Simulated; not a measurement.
# Ta5Sb4, r2SCAN: a self-consistent calculation at fixed positions

Program: an electronic-structure code (development build), plane waves with its own PAW datasets. The cell matches entry 2008329 of the Crystallography Open Database, at 1.044 times its volume per atom.

## Input

Lengths are in Å, energies in eV and positions fractional. Keys for the starting density, mixing and convergence are left out.

```yaml
crystal:
  lattice:
    - [0.0, 0.0, 3.594286]
    - [5.192665, -5.192665, 1.797143]
    - [5.192665, 5.192665, -1.797143]
  atoms:
    - { symbol: Ta, position: [0.0, 0.0, 0.0] }
    - { symbol: Ta, position: [0.31212, 0.05866, 0.6829] }
    - { symbol: Ta, position: [0.37078, 0.3171, 0.05866] }
    - { symbol: Ta, position: [0.68788, 0.94134, 0.3171] }
    - { symbol: Ta, position: [0.62922, 0.6829, 0.94134] }
    - { symbol: Sb, position: [0.05161, 0.24427, 0.34749] }
    - { symbol: Sb, position: [0.29588, 0.65251, 0.24427] }
    - { symbol: Sb, position: [0.94839, 0.75573, 0.65251] }
    - { symbol: Sb, position: [0.70412, 0.34749, 0.75573] }
kpoints:
  mp_grid: { grid: [5, 3, 3], shift: [0.5, 0.0, 0.0] }
magnetization:
  spin_polarized: false
scf:
  occupations: { method: fermi_dirac }
  lower_state_search: "off"
hamiltonian:
  pseudopotentials: { kind: paw }
  xc: r2scan
basis:
  ecutwfc: 500
```

## Result

- Free energy: -75719.9640 eV per cell, -8413.3293 eV per atom (its zero depends on the PAW datasets)
- Energy extrapolated to zero smearing: -75719.9115 eV per cell
- Valence electrons: 125
- k-points at the start of the run: 23
- Spin: not polarised

Electrons near each atom are the smooth valence density's integral over a sphere (radii in Å: Ta 1.40, Sb 1.40). The spheres may overlap, only waves up to 11 Å⁻¹ are summed, and the values aren't ionic charges.

| Atom | Electrons |
|---|---|
| Ta 1 | 11.18 |
| Ta 2 | 11.15 |
| Ta 3 | 11.15 |
| Ta 4 | 11.15 |
| Ta 5 | 11.15 |
| Sb 6 | 13.32 |
| Sb 7 | 13.32 |
| Sb 8 | 13.32 |
| Sb 9 | 13.32 |

Long-wave Fourier components of the smooth valence density, as its integral over the cell times exp(-iG·r), in electrons:

| h k l | d, Å | Re | Im |
|---|---|---|---|
| 0 0 1 | 7.343 | 8.92 | 0.00 |
| 0 1 0 | 7.343 | 8.92 | 0.00 |
| 0 1 1 | 5.193 | -6.29 | 0.00 |
| 0 1 -1 | 5.193 | -6.29 | 0.00 |
| 0 0 2 | 3.672 | -18.2 | 0.00 |
| 0 2 0 | 3.672 | -18.2 | 0.00 |
| 1 0 0 | 3.397 | 4.39 | 0.00 |
| 1 0 -1 | 3.397 | 4.38 | 0.00 |
| 1 1 0 | 3.397 | 4.38 | 0.00 |
| 1 1 -1 | 3.397 | 4.38 | 0.00 |
| 0 1 2 | 3.284 | 10.9 | 0.00 |
| 0 1 -2 | 3.284 | -1.62 | 0.00 |
| 0 2 1 | 3.284 | -1.62 | 0.00 |
| 0 2 -1 | 3.284 | 10.9 | 0.00 |

This state isn't known to be the ground state.
